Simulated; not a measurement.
# Fe2F12Rb4K2, PBE: a self-consistent calculation at fixed positions

Program: an electronic-structure code (development build), plane waves with its own PAW datasets. The cell is a slab in vacuum. It was generated, and needn't be a real material.

## Input

Lengths are in Å, energies in eV and positions fractional. Keys for the starting density, mixing and convergence are left out.

```yaml
crystal:
  lattice:
    - [6.327727, 0.0, 0.0]
    - [-0.273751, -6.269835, 0.0]
    - [0.0, 0.0, 20.443177]
  atoms:
    - { symbol: Fe, position: [0.573712, 0.616154, 0.177618] }
    - { symbol: Fe, position: [0.115254, 0.126523, 0.401588] }
    - { symbol: F, position: [0.097815, 0.117104, 0.048008] }
    - { symbol: F, position: [0.600322, 0.637123, 0.260773] }
    - { symbol: F, position: [0.793594, 0.824086, 0.163633] }
    - { symbol: F, position: [0.31362, 0.302706, 0.395397] }
    - { symbol: F, position: [0.587001, 0.631931, 0.076073] }
    - { symbol: F, position: [0.103614, 0.094512, 0.305838] }
    - { symbol: F, position: [0.385602, 0.405594, 0.163149] }
    - { symbol: F, position: [0.862396, 0.882373, 0.391861] }
    - { symbol: F, position: [0.80189, 0.421724, 0.17731] }
    - { symbol: F, position: [0.286043, 0.909272, 0.405] }
    - { symbol: F, position: [0.403346, 0.83808, 0.173786] }
    - { symbol: F, position: [0.883708, 0.313343, 0.394089] }
    - { symbol: Rb, position: [0.600115, 0.100667, 0.056339] }
    - { symbol: Rb, position: [0.103252, 0.588566, 0.295517] }
    - { symbol: Rb, position: [0.091312, 0.594635, 0.058144] }
    - { symbol: Rb, position: [0.553883, 0.091669, 0.281078] }
    - { symbol: K, position: [0.108467, 0.099731, 0.169904] }
    - { symbol: K, position: [0.621284, 0.603659, 0.387533] }
kpoints:
  mp_grid: { grid: [3, 3, 1], shift: [0.5, 0.5, 0.0] }
magnetization:
  spin_polarized: false
scf:
  occupations: { method: fermi_dirac }
  lower_state_search: "off"
hamiltonian:
  pseudopotentials: { kind: paw }
  xc: pbe
basis:
  ecutwfc: 420
```

## Result

- Free energy: -34818.3564 eV per cell, -1740.9178 eV per atom (its zero depends on the PAW datasets)
- Energy extrapolated to zero smearing: -34818.0881 eV per cell
- Valence electrons: 170
- k-points at the start of the run: 5
- Spin: not polarised

Electrons near each atom are the smooth valence density's integral over a sphere (radii in Å: Fe 1.40, F 0.96, Rb 1.40, K 1.40). The spheres may overlap, only waves up to 11 Å⁻¹ are summed, and the values aren't ionic charges.

| Atom | Electrons |
|---|---|
| Fe 1 | 17.47 |
| Fe 2 | 16.99 |
| F 3 | 6.65 |
| F 4 | 6.77 |
| F 5 | 6.70 |
| F 6 | 6.81 |
| F 7 | 6.65 |
| F 8 | 6.66 |
| F 9 | 6.74 |
| F 10 | 6.67 |
| F 11 | 6.68 |
| F 12 | 6.71 |
| F 13 | 6.74 |
| F 14 | 6.68 |
| Rb 15 | 7.43 |
| Rb 16 | 7.44 |
| Rb 17 | 7.42 |
| Rb 18 | 7.45 |
| K 19 | 7.88 |
| K 20 | 7.90 |

Long-wave Fourier components of the smooth valence density, as its integral over the cell times exp(-iG·r), in electrons:

| h k l | d, Å | Re | Im |
|---|---|---|---|
| 0 0 1 | 20.443 | 5.12 | -120 |
| 0 0 2 | 10.222 | -19.2 | -0.80 |
| 0 0 3 | 6.814 | -1.67 | -45.4 |
| 1 0 0 | 6.322 | -3.97 | -3.20 |
| 0 1 0 | 6.270 | 2.01 | 1.32 |
| 1 0 1 | 6.040 | -15.0 | 18.9 |
| 1 0 -1 | 6.040 | -17.1 | 2.31 |
| 0 1 1 | 5.994 | -7.56 | 16.0 |
| 0 1 -1 | 5.994 | -18.2 | 10.0 |
| 1 0 2 | 5.377 | 30.7 | 16.7 |
| 1 0 -2 | 5.377 | 0.03 | -33.5 |
| 0 1 2 | 5.345 | 31.1 | 7.43 |
| 0 1 -2 | 5.345 | -8.39 | -31.3 |
| 0 0 4 | 5.111 | -41.0 | 22.8 |

This state isn't known to be the ground state.
